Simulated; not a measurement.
# Sr2OsBr6, r2SCAN: a self-consistent calculation at fixed positions

Program: an electronic-structure code (development build), plane waves with its own PAW datasets. The cell is a known structure type with other elements put in, at an estimated volume. It was generated, and needn't be a real material.

## Input

Lengths are in Å, energies in eV and positions fractional. Keys for the starting density, mixing and convergence are left out.

```yaml
crystal:
  lattice:
    - [0.0, 5.04697, 5.04697]
    - [5.04697, 0.0, 5.04697]
    - [5.04697, 5.04697, 0.0]
  atoms:
    - { symbol: Sr, position: [0.25, 0.25, 0.25] }
    - { symbol: Sr, position: [0.75, 0.75, 0.75] }
    - { symbol: Os, position: [0.0, 0.0, 0.0] }
    - { symbol: Br, position: [0.756, 0.244, 0.244] }
    - { symbol: Br, position: [0.244, 0.756, 0.244] }
    - { symbol: Br, position: [0.244, 0.756, 0.756] }
    - { symbol: Br, position: [0.756, 0.244, 0.756] }
    - { symbol: Br, position: [0.244, 0.244, 0.756] }
    - { symbol: Br, position: [0.756, 0.756, 0.244] }
kpoints:
  mp_grid: { grid: [3, 3, 3], shift: [0.0, 0.0, 0.0] }
magnetization:
  spin_polarized: false
scf:
  occupations: { method: fermi_dirac }
  lower_state_search: "off"
hamiltonian:
  pseudopotentials: { kind: paw }
  xc: r2scan
basis:
  ecutwfc: 500
```

## Result

- Free energy: -35277.2922 eV per cell, -3919.6991 eV per atom (its zero depends on the PAW datasets)
- Energy extrapolated to zero smearing: -35277.2918 eV per cell
- Valence electrons: 78
- k-points at the start of the run: 4
- Spin: not polarised

Electrons near each atom are the smooth valence density's integral over a sphere (radii in Å: Sr 1.40, Os 1.40, Br 1.40). The spheres may overlap, only waves up to 11 Å⁻¹ are summed, and the values aren't ionic charges.

| Atom | Electrons |
|---|---|
| Sr 1 | 7.84 |
| Sr 2 | 7.84 |
| Os 3 | 15.11 |
| Br 4 | 6.21 |
| Br 5 | 6.21 |
| Br 6 | 6.21 |
| Br 7 | 6.21 |
| Br 8 | 6.21 |
| Br 9 | 6.21 |

Long-wave Fourier components of the smooth valence density, as its integral over the cell times exp(-iG·r), in electrons:

| h k l | d, Å | Re | Im |
|---|---|---|---|
| 0 0 1 | 5.828 | 14.9 | 0.00 |
| 0 1 0 | 5.828 | 14.9 | 0.00 |
| 1 0 0 | 5.828 | 14.9 | 0.00 |
| 1 1 1 | 5.828 | 14.9 | 0.00 |
| 0 1 1 | 5.047 | 9.45 | 0.00 |
| 1 0 1 | 5.047 | 9.45 | 0.00 |
| 1 1 0 | 5.047 | 9.45 | 0.00 |
| 0 1 -1 | 3.569 | 13.9 | 0.00 |
| 1 0 -1 | 3.569 | 13.9 | 0.00 |
| 1 1 2 | 3.569 | 13.9 | 0.00 |
| 1 2 1 | 3.569 | 13.9 | 0.00 |
| 1 -1 0 | 3.569 | 13.9 | 0.00 |
| 2 1 1 | 3.569 | 13.9 | 0.00 |
| 0 1 2 | 3.043 | 9.11 | 0.00 |

This state isn't known to be the ground state.
